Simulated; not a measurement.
# Rb6, a composed functional: a self-consistent calculation at fixed positions

Program: an electronic-structure code (development build), plane waves with its own PAW datasets. The system is an isolated atom, molecule or cluster in a periodic box.

## Input

Lengths are in Å, energies in eV and positions fractional. Keys for the starting density, mixing and convergence are left out.

```yaml
crystal:
  lattice:
    - [15.431155, 0.0, 0.0]
    - [0.0, 15.431155, 0.0]
    - [0.0, 0.0, 15.431155]
  atoms:
    - { symbol: Rb, position: [0.5, 0.5, 0.5] }
    - { symbol: Rb, position: [0.766533043, 0.5, 0.5] }
    - { symbol: Rb, position: [0.5, 0.5, 0.766533043] }
    - { symbol: Rb, position: [0.233466957, 0.5, 0.5] }
    - { symbol: Rb, position: [0.5, 0.766533043, 0.5] }
    - { symbol: Rb, position: [0.233466957, 0.5, 0.233466957] }
kpoints:
  mp_grid: { grid: [1, 1, 1], shift: [0.0, 0.0, 0.0] }
magnetization:
  spin_polarized: false
scf:
  occupations: { method: gaussian, width: 0.0605 }
  lower_state_search: "off"
hamiltonian:
  pseudopotentials: { kind: paw }
  xc: { exchange: { rpw86: 0.55, b88: 0.45 }, correlation: lda }
basis:
  ecutwfc: 420
```

## Result

- Free energy: -20010.7788 eV per cell, -3335.1298 eV per atom (its zero depends on the PAW datasets)
- Energy extrapolated to zero smearing: -20010.7451 eV per cell
- Valence electrons: 54
- k-points at the start of the run: 1
- Spin: not polarised

Electrons near each atom are the smooth valence density's integral over a sphere (radii in Å: Rb 1.40). The spheres may overlap, only waves up to 11 Å⁻¹ are summed, and the values aren't ionic charges.

| Atom | Electrons |
|---|---|
| Rb 1 | 7.43 |
| Rb 2 | 7.42 |
| Rb 3 | 7.42 |
| Rb 4 | 7.42 |
| Rb 5 | 7.42 |
| Rb 6 | 7.42 |

Long-wave Fourier components of the smooth valence density, as its integral over the cell times exp(-iG·r), in electrons:

| h k l | d, Å | Re | Im |
|---|---|---|---|
| 0 0 1 | 15.431 | -32.8 | -0.02 |
| 0 1 0 | 15.431 | -42.2 | 8.59 |
| 1 0 0 | 15.431 | -23.2 | -8.55 |
| 0 1 1 | 10.912 | 22.4 | -8.27 |
| 0 1 -1 | 10.912 | 22.4 | -8.28 |
| 1 0 1 | 10.912 | 5.90 | -10.0 |
| 1 0 -1 | 10.912 | 22.4 | 8.35 |
| 1 1 0 | 10.912 | 13.2 | -0.04 |
| 1 -1 0 | 10.912 | 13.2 | 16.5 |
| 1 1 1 | 8.909 | 3.04 | 17.6 |
| 1 1 -1 | 8.909 | -12.8 | -0.08 |
| 1 -1 1 | 8.909 | 3.06 | 1.63 |
| 1 -1 -1 | 8.909 | -12.8 | -16.0 |
| 0 0 2 | 7.716 | 15.5 | 0.12 |

This state isn't known to be the ground state.
